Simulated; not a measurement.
# SnPd3, ωPBEh: a self-consistent calculation at fixed positions

Program: an electronic-structure code (development build), plane waves with its own PAW datasets. The cell is a known structure type with other elements put in, then strained and with its atoms displaced. It was generated, and needn't be a real material.

## Input

Lengths are in Å, energies in eV and positions fractional. Keys for the starting density, mixing and convergence are left out.

```yaml
crystal:
  lattice:
    - [0.009116, 3.181568, 3.135907]
    - [3.136526, 0.017002, 3.128021]
    - [3.155582, 3.192738, -0.002054]
  atoms:
    - { symbol: Sn, position: [0.594017, 0.529057, 0.469667] }
    - { symbol: Pd, position: [0.993805, 0.992371, 0.977112], spin: 1.0 }
    - { symbol: Pd, position: [0.242258, 0.226723, 0.29331], spin: 1.0 }
    - { symbol: Pd, position: [0.610731, 0.857433, 0.695977], spin: 1.0 }
kpoints:
  mp_grid: { grid: [3, 3, 3], shift: [0, 0, 0] }
magnetization:
  spin_polarized: true
scf:
  occupations: { method: methfessel_paxton, width: 0.0114 }
hamiltonian:
  pseudopotentials: { kind: paw }
  xc: wpbeh
basis:
  ecutwfc: 420
```

## Result

The hybrid ran on the mesh above. Its free energy and density were then corrected to a 5×5×5 mesh, by adding the change that a PBE run showed between the two meshes.

- Free energy: -26942.5806 eV per cell, -6735.6452 eV per atom (its zero depends on the PAW datasets)
- Valence electrons: 68
- k-points at the start of the run: 14
- Spin: collinear
- Total spin moment of the cell: about 0.0 μB

Electrons near each atom are the smooth valence density's integral over a sphere (radii in Å: Sn 1.40, Pd 1.40). The spheres may overlap, only waves up to 11 Å⁻¹ are summed, and the values aren't ionic charges. The spin moments are the program's own, from other spheres that don't overlap.

| Atom | Electrons | Spin moment, μB |
|---|---|---|
| Sn 1 | 12.80 | 0.00 |
| Pd 2 | 17.70 | 0.03 |
| Pd 3 | 17.74 | 0.02 |
| Pd 4 | 18.01 | 0.01 |

Long-wave Fourier components of the smooth valence density, as its integral over the cell times exp(-iG·r), in electrons:

| h k l | d, Å | Re | Im |
|---|---|---|---|
| 0 0 1 | 3.651 | -4.10 | -0.16 |
| 1 1 1 | 3.647 | 13.0 | 10.1 |
| 1 0 0 | 3.634 | -4.01 | 0.99 |
| 0 1 0 | 3.621 | 14.3 | -0.42 |
| 1 0 1 | 3.179 | 3.72 | -9.86 |
| 0 1 1 | 3.141 | -3.16 | 7.87 |
| 1 1 0 | 3.133 | -5.64 | -9.61 |
| 1 1 2 | 2.244 | 27.4 | 4.63 |
| 2 1 1 | 2.233 | 20.5 | 5.11 |
| 0 1 -1 | 2.229 | 26.6 | -6.82 |
| 1 -1 0 | 2.224 | 22.8 | 5.33 |
| 1 0 -1 | 2.222 | 28.4 | 2.00 |
| 1 2 1 | 2.215 | 29.4 | -2.25 |
| 2 1 2 | 1.917 | -5.24 | -1.02 |

This state isn't known to be the ground state.
